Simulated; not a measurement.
# Ni4Er2, r2SCAN0: a self-consistent calculation at fixed positions

Program: an electronic-structure code (development build), plane waves with its own PAW datasets. The cell is a known structure type with other elements put in, at an estimated volume. It was generated, and needn't be a real material.

## Input

Lengths are in Å, energies in eV and positions fractional. Keys for the starting density, mixing and convergence are left out.

```yaml
crystal:
  lattice:
    - [0.0, 3.614156, 3.614156]
    - [3.614156, 0.0, 3.614156]
    - [3.614156, 3.614156, 0.0]
  atoms:
    - { symbol: Ni, position: [0.625, 0.625, 0.625] }
    - { symbol: Ni, position: [0.125, 0.625, 0.625] }
    - { symbol: Ni, position: [0.625, 0.625, 0.125] }
    - { symbol: Ni, position: [0.625, 0.125, 0.625] }
    - { symbol: Er, position: [0.0, 0.0, 0.0] }
    - { symbol: Er, position: [0.25, 0.25, 0.25] }
kpoints:
  mp_grid: { grid: [3, 3, 3], shift: [0, 0, 0] }
magnetization:
  spin_polarized: false
scf:
  occupations: { method: fermi_dirac }
hamiltonian:
  pseudopotentials: { kind: paw }
  xc: r2scan0
basis:
  ecutwfc: 500
```

## Result

The hybrid ran on the mesh above. Its free energy and density were then corrected to a 4×4×4 mesh, by adding the change that an r2SCAN run showed between the two meshes.

- Free energy: -47551.5708 eV per cell, -7925.2618 eV per atom (its zero depends on the PAW datasets)
- Valence electrons: 116
- Spin: not polarised

Electrons near each atom are the smooth valence density's integral over a sphere (radii in Å: Ni 1.38, Er 1.40). The spheres may overlap, only waves up to 11 Å⁻¹ are summed, and the values aren't ionic charges.

| Atom | Electrons |
|---|---|
| Ni 1 | 17.79 |
| Ni 2 | 17.79 |
| Ni 3 | 17.79 |
| Ni 4 | 17.79 |
| Er 5 | 20.22 |
| Er 6 | 20.22 |

Long-wave Fourier components of the smooth valence density, as its integral over the cell times exp(-iG·r), in electrons:

| h k l | d, Å | Re | Im |
|---|---|---|---|
| 0 0 1 | 4.173 | -4.64 | 4.64 |
| 0 1 0 | 4.173 | -4.63 | 4.64 |
| 1 0 0 | 4.173 | -4.64 | 4.63 |
| 1 1 1 | 4.173 | -4.64 | -4.63 |
| 0 1 -1 | 2.556 | 26.1 | 0.00 |
| 1 0 -1 | 2.556 | 26.1 | -0.01 |
| 1 1 2 | 2.556 | 26.1 | 0.01 |
| 1 2 1 | 2.556 | 26.1 | 0.01 |
| 1 -1 0 | 2.556 | 26.1 | -0.01 |
| 2 1 1 | 2.556 | 26.1 | 0.00 |
| 0 1 2 | 2.179 | 27.3 | 27.3 |
| 0 2 1 | 2.179 | 27.3 | 27.3 |
| 1 0 2 | 2.179 | 27.3 | 27.3 |
| 1 1 -1 | 2.179 | 27.3 | -27.3 |

This state isn't known to be the ground state.
